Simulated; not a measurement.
# La2Al2O6, PBEsol with spin-orbit coupling: a self-consistent calculation at fixed positions

Program: an electronic-structure code (development build), plane waves with its own PAW datasets. The cell is strained, with displaced atoms. It was generated, and needn't be a real material. It carries a charge of -1 e.

## Input

Lengths are in Å, energies in eV and positions fractional. Keys for the starting density, mixing and convergence are left out.

```yaml
crystal:
  lattice:
    - [2.674549, 1.648299, 4.387415]
    - [-2.614349, 1.583692, 4.373347]
    - [-0.025852, -2.794965, 4.225363]
  atoms:
    - { symbol: La, position: [0.261798, 0.258186, 0.249191] }
    - { symbol: La, position: [0.749138, 0.771098, 0.765172] }
    - { symbol: Al, position: [0.986313, 0.023923, 0.974963] }
    - { symbol: Al, position: [0.498465, 0.508737, 0.491043] }
    - { symbol: O, position: [0.79464, 0.727903, 0.237784] }
    - { symbol: O, position: [0.266208, 0.787667, 0.707769] }
    - { symbol: O, position: [0.707098, 0.285848, 0.767197] }
    - { symbol: O, position: [0.20077, 0.263782, 0.775085] }
    - { symbol: O, position: [0.742118, 0.229476, 0.279459] }
    - { symbol: O, position: [0.259135, 0.750117, 0.219353] }
kpoints:
  mp_grid: { grid: [4, 4, 5], shift: [0.0, 0.5, 0.5] }
magnetization:
  noncollinear: true
  spin_orbit: true
scf:
  occupations: { method: fermi_dirac }
hamiltonian:
  pseudopotentials: { kind: paw_fr }
  xc: pbesol
total_charge: -1
basis:
  ecutwfc: 420
```

## Result

- Free energy: -16747.2119 eV per cell, -1674.7212 eV per atom (its zero depends on the PAW datasets)
- Energy extrapolated to zero smearing: -16747.1718 eV per cell
- Valence electrons: 65
- k-points at the start of the run: 40
- Spin: spinor wavefunctions, with every site's spin moment under 0.01 μB

Electrons near each atom are the smooth valence density's integral over a sphere (radii in Å: La 1.40, Al 1.40, O 0.95). The spheres may overlap, only waves up to 11 Å⁻¹ are summed, and the values aren't ionic charges.

| Atom | Electrons |
|---|---|
| La 1 | 8.55 |
| La 2 | 8.54 |
| Al 3 | 5.04 |
| Al 4 | 4.52 |
| O 5 | 5.85 |
| O 6 | 5.88 |
| O 7 | 5.92 |
| O 8 | 5.87 |
| O 9 | 5.88 |
| O 10 | 5.85 |

Long-wave Fourier components of the smooth valence density, as the integral over the cell of the density times exp(-iG·r), in electrons:

| h k l | d, Å | Re | Im |
|---|---|---|---|
| 1 0 0 | 4.375 | 0.04 | -0.03 |
| 1 1 1 | 4.321 | 1.43 | 0.21 |
| 0 1 0 | 4.280 | 0.09 | -0.16 |
| 0 0 1 | 4.084 | 1.09 | -0.01 |
| 1 1 0 | 3.764 | 0.58 | 0.05 |
| 0 1 1 | 3.675 | 0.38 | 0.83 |
| 1 0 1 | 3.635 | 0.73 | -0.45 |
| 2 1 1 | 2.696 | -0.76 | -3.19 |
| 1 2 1 | 2.667 | -1.52 | -1.83 |
| 1 -1 0 | 2.644 | -1.63 | -1.61 |
| 1 0 -1 | 2.593 | -0.90 | 0.62 |
| 0 1 -1 | 2.540 | -2.34 | -0.36 |
| 1 1 2 | 2.528 | -1.65 | -2.08 |
| 2 2 1 | 2.304 | 0.85 | -0.36 |

This state isn't known to be the ground state.
